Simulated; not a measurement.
# GdN, a composed functional: a self-consistent calculation at fixed positions

Program: an electronic-structure code (development build), plane waves with its own PAW datasets. The cell matches entry 9008638 of the Crystallography Open Database, at 0.985 times its volume per atom.

## Input

Lengths are in Å, energies in eV and positions fractional. Keys for the starting density, mixing and convergence are left out.

```yaml
crystal:
  lattice:
    - [0.0, 2.486966, 2.486966]
    - [2.486966, 0.0, 2.486966]
    - [2.486966, 2.486966, 0.0]
  atoms:
    - { symbol: Gd, position: [0.0, 0.0, 0.0], spin: 7.0 }
    - { symbol: "N", position: [0.5, 0.5, 0.5] }
kpoints:
  mp_grid: { grid: [4, 4, 4], shift: [0, 0, 0] }
magnetization:
  spin_polarized: true
scf:
  occupations: { method: fermi_dirac }
hamiltonian:
  pseudopotentials: { kind: paw }
  xc: { exchange: pbe, correlation: pbe, exx: { coeff: 0.119 } }
basis:
  ecutwfc: 420
```

## Result

The hybrid ran on the mesh above. Its free energy and density were then corrected to a 6×6×6 mesh, by adding the change that a PBE run showed between the two meshes.

- Free energy: -9719.7865 eV per cell, -4859.8933 eV per atom (its zero depends on the PAW datasets)
- Valence electrons: 23
- k-points at the start of the run: 8
- Spin: collinear
- Total spin moment of the cell: about 7.0 μB

Electrons near each atom are the smooth valence density's integral over a sphere (radii in Å: Gd 1.40, N 1.02). The spheres may overlap, only waves up to 11 Å⁻¹ are summed, and the values aren't ionic charges. The spin moments are the program's own, from other spheres that don't overlap.

| Atom | Electrons | Spin moment, μB |
|---|---|---|
| Gd 1 | 15.81 | 6.92 |
| N 2 | 4.83 | -0.14 |

Long-wave Fourier components of the smooth valence density, as its integral over the cell times exp(-iG·r), in electrons:

| h k l | d, Å | Re | Im |
|---|---|---|---|
| 0 0 1 | 2.872 | 6.64 | 0.00 |
| 0 1 0 | 2.872 | 6.64 | 0.00 |
| 1 0 0 | 2.872 | 6.64 | 0.00 |
| 1 1 1 | 2.872 | 6.64 | 0.00 |
| 0 1 1 | 2.487 | 11.6 | 0.00 |
| 1 0 1 | 2.487 | 11.6 | 0.00 |
| 1 1 0 | 2.487 | 11.6 | 0.00 |
| 0 1 -1 | 1.759 | 6.68 | 0.00 |
| 1 0 -1 | 1.759 | 6.68 | 0.00 |
| 1 1 2 | 1.759 | 6.68 | 0.00 |
| 1 2 1 | 1.759 | 6.68 | 0.00 |
| 1 -1 0 | 1.759 | 6.68 | 0.00 |
| 2 1 1 | 1.759 | 6.68 | 0.00 |
| 0 1 2 | 1.500 | 2.65 | 0.00 |

This state isn't known to be the ground state.
